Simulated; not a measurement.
# ScCo3B2, PBE: a self-consistent calculation at fixed positions

Program: an electronic-structure code (development build), plane waves with its own PAW datasets. The cell matches entry 1510621 of the Crystallography Open Database, at 1.009 times its volume per atom.

## Input

Lengths are in Å, energies in eV and positions fractional. Keys for the starting density, mixing and convergence are left out.

```yaml
crystal:
  lattice:
    - [4.904335, 0.0, 0.0]
    - [-2.452167, 4.24728, 0.0]
    - [0.0, 0.0, 2.986338]
  atoms:
    - { symbol: Sc, position: [0.0, 0.0, 0.0] }
    - { symbol: Co, position: [0.5, 0.0, 0.5] }
    - { symbol: Co, position: [0.5, 0.5, 0.5] }
    - { symbol: Co, position: [0.0, 0.5, 0.5] }
    - { symbol: B, position: [0.3333, 0.6667, 0.0] }
    - { symbol: B, position: [0.6666, 0.3333, 0.0] }
kpoints:
  mp_grid: { grid: [4, 4, 6], shift: [0.0, 0.0, 0.5] }
magnetization:
  spin_polarized: false
scf:
  occupations: { method: fermi_dirac }
  lower_state_search: "off"
hamiltonian:
  pseudopotentials: { kind: paw }
  xc: pbe
basis:
  ecutwfc: 420
```

## Result

- Free energy: -17829.4299 eV per cell, -2971.5716 eV per atom (its zero depends on the PAW datasets)
- Energy extrapolated to zero smearing: -17829.3695 eV per cell
- Valence electrons: 68
- k-points at the start of the run: 21
- Spin: not polarised

Electrons near each atom are the smooth valence density's integral over a sphere (radii in Å: Sc 1.40, Co 1.39, B 1.15). The spheres may overlap, only waves up to 11 Å⁻¹ are summed, and the values aren't ionic charges.

| Atom | Electrons |
|---|---|
| Sc 1 | 9.52 |
| Co 2 | 17.52 |
| Co 3 | 17.52 |
| Co 4 | 17.52 |
| B 5 | 3.14 |
| B 6 | 3.14 |

Long-wave Fourier components of the smooth valence density, as its integral over the cell times exp(-iG·r), in electrons:

| h k l | d, Å | Re | Im |
|---|---|---|---|
| 0 1 0 | 4.247 | -8.46 | 0.00 |
| 1 0 0 | 4.247 | -8.46 | 0.00 |
| 1 -1 0 | 4.247 | -8.46 | 0.00 |
| 0 0 1 | 2.986 | -28.8 | 0.00 |
| 1 1 0 | 2.452 | -4.22 | 0.00 |
| 1 -2 0 | 2.452 | -4.22 | 0.00 |
| 2 -1 0 | 2.452 | -4.22 | 0.00 |
| 0 1 1 | 2.443 | 15.4 | 0.00 |
| 0 1 -1 | 2.443 | 15.4 | 0.00 |
| 1 0 1 | 2.443 | 15.4 | 0.00 |
| 1 0 -1 | 2.443 | 15.4 | 0.00 |
| 1 -1 1 | 2.443 | 15.4 | 0.00 |
| 1 -1 -1 | 2.443 | 15.4 | 0.00 |
| 0 2 0 | 2.124 | 33.8 | 0.00 |

This state isn't known to be the ground state.
